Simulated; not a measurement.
# O3TiLa, PBEsol: a self-consistent calculation at fixed positions

Program: an electronic-structure code (development build), plane waves with its own PAW datasets. The cell is strained, with displaced atoms. It was generated, and needn't be a real material.

## Input

Lengths are in Å, energies in eV and positions fractional. Keys for the starting density, mixing and convergence are left out.

```yaml
crystal:
  lattice:
    - [3.828627, 0.045563, 0.01234]
    - [0.045563, 3.83032, 0.025503]
    - [0.01234, 0.025503, 3.814081]
  atoms:
    - { symbol: O, position: [0.471699, 0.491096, 0.995993] }
    - { symbol: O, position: [0.976718, 0.526149, 0.460905] }
    - { symbol: O, position: [0.537097, 0.023622, 0.506125] }
    - { symbol: Ti, position: [0.516322, 0.480591, 0.49092] }
    - { symbol: La, position: [0.003088, 0.022438, 0.987169] }
kpoints:
  mp_grid: { grid: [5, 5, 5], shift: [0.5, 0.5, 0.0] }
magnetization:
  spin_polarized: true
  magnetic_field: -42.07
scf:
  occupations: { method: fermi_dirac }
hamiltonian:
  pseudopotentials: { kind: paw }
  xc: pbesol
basis:
  ecutwfc: 420
```

## Result

- Free energy: -10325.6598 eV per cell, -2065.1320 eV per atom (its zero depends on the PAW datasets)
- Energy extrapolated to zero smearing: -10325.6249 eV per cell
- Valence electrons: 41
- k-points at the start of the run: 63
- Spin: collinear, with every site's spin moment under 0.01 μB

Electrons near each atom are the smooth valence density's integral over a sphere (radii in Å: O 0.95, Ti 1.40, La 1.40). The spheres may overlap, only waves up to 11 Å⁻¹ are summed, and the values aren't ionic charges.

| Atom | Electrons |
|---|---|
| O 1 | 5.78 |
| O 2 | 5.80 |
| O 3 | 5.81 |
| Ti 4 | 13.02 |
| La 5 | 8.26 |

Long-wave Fourier components of the smooth valence density, as its integral over the cell times exp(-iG·r), in electrons:

| h k l | d, Å | Re | Im |
|---|---|---|---|
| 0 1 0 | 3.829 | -7.95 | -2.07 |
| 1 0 0 | 3.828 | -7.77 | 1.79 |
| 0 0 1 | 3.814 | -7.81 | -0.94 |
| 1 1 0 | 2.740 | 6.14 | 2.23 |
| 0 1 1 | 2.720 | 5.86 | 1.79 |
| 1 0 1 | 2.710 | 6.12 | -3.70 |
| 1 0 -1 | 2.693 | 5.70 | -2.44 |
| 0 1 -1 | 2.684 | 5.38 | -1.62 |
| 1 -1 0 | 2.676 | 5.74 | -1.51 |
| 1 1 1 | 2.240 | 6.59 | -0.33 |
| 1 1 -1 | 2.211 | 6.48 | -1.63 |
| 1 -1 -1 | 2.195 | 7.03 | 2.01 |
| 1 -1 1 | 2.185 | 6.25 | 3.20 |
| 0 2 0 | 1.915 | 13.8 | -0.68 |

This state isn't known to be the ground state.
